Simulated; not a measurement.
# KAuF6, HSE06: a self-consistent calculation at fixed positions

Program: an electronic-structure code (development build), plane waves with its own PAW datasets. The cell is strained, with displaced atoms. It was generated, and needn't be a real material.

## Input

Lengths are in Å, energies in eV and positions fractional. Keys for the starting density, mixing and convergence are left out.

```yaml
crystal:
  lattice:
    - [3.585459, 2.104672, 2.401709]
    - [-3.574225, 2.11312, 2.376943]
    - [0.012933, -4.27408, 2.439279]
  atoms:
    - { symbol: K, position: [0.504003, 0.499013, 0.501527] }
    - { symbol: Au, position: [0.001153, 0.99297, 0.002603] }
    - { symbol: F, position: [0.286345, 0.289446, 0.952973] }
    - { symbol: F, position: [0.916982, 0.274777, 0.278423] }
    - { symbol: F, position: [0.281734, 0.963286, 0.281218] }
    - { symbol: F, position: [0.060135, 0.745294, 0.732757] }
    - { symbol: F, position: [0.747628, 0.720896, 0.05753] }
    - { symbol: F, position: [0.735931, 0.039941, 0.721224] }
kpoints:
  mp_grid: { grid: [2, 2, 2], shift: [0, 0, 0] }
magnetization:
  spin_polarized: false
scf:
  occupations: { method: gaussian, width: 0.0878 }
hamiltonian:
  pseudopotentials: { kind: paw }
  xc: hse06
basis:
  ecutwfc: 420
```

## Result

The hybrid ran on the mesh above. Its free energy and density were then corrected to a 4×4×4 mesh, by adding the change that a PBE run showed between the two meshes.

- Free energy: -19533.0869 eV per cell, -2441.6359 eV per atom (its zero depends on the PAW datasets)
- Valence electrons: 70
- k-points at the start of the run: 8
- Spin: not polarised

Electrons near each atom are the smooth valence density's integral over a sphere (radii in Å: K 1.40, Au 1.40, F 0.96). The spheres may overlap, only waves up to 11 Å⁻¹ are summed, and the values aren't ionic charges.

| Atom | Electrons |
|---|---|
| K 1 | 7.83 |
| Au 2 | 19.89 |
| F 3 | 6.74 |
| F 4 | 6.76 |
| F 5 | 6.80 |
| F 6 | 6.89 |
| F 7 | 6.86 |
| F 8 | 6.81 |

Long-wave Fourier components of the smooth valence density, as the integral over the cell of the density times exp(-iG·r), in electrons:

| h k l | d, Å | Re | Im |
|---|---|---|---|
| 0 0 1 | 4.819 | 16.0 | -0.53 |
| 1 0 0 | 4.716 | 16.1 | 1.13 |
| 0 1 0 | 4.693 | 16.5 | 0.55 |
| 0 1 -1 | 3.661 | 19.7 | 0.53 |
| 1 0 -1 | 3.654 | 19.0 | -0.87 |
| 1 -1 0 | 3.580 | 19.9 | -2.30 |
| 1 0 1 | 3.144 | 12.1 | -0.03 |
| 0 1 1 | 3.126 | 7.93 | 1.25 |
| 1 1 0 | 3.120 | 11.4 | 1.74 |
| 1 1 -1 | 2.902 | 17.2 | 1.39 |
| 1 -1 1 | 2.882 | 16.4 | -0.11 |
| 1 -1 -1 | 2.865 | 18.6 | -2.53 |
| 0 0 2 | 2.409 | 2.57 | -0.10 |
| 1 1 1 | 2.406 | -22.9 | 2.88 |

This state isn't known to be the ground state.
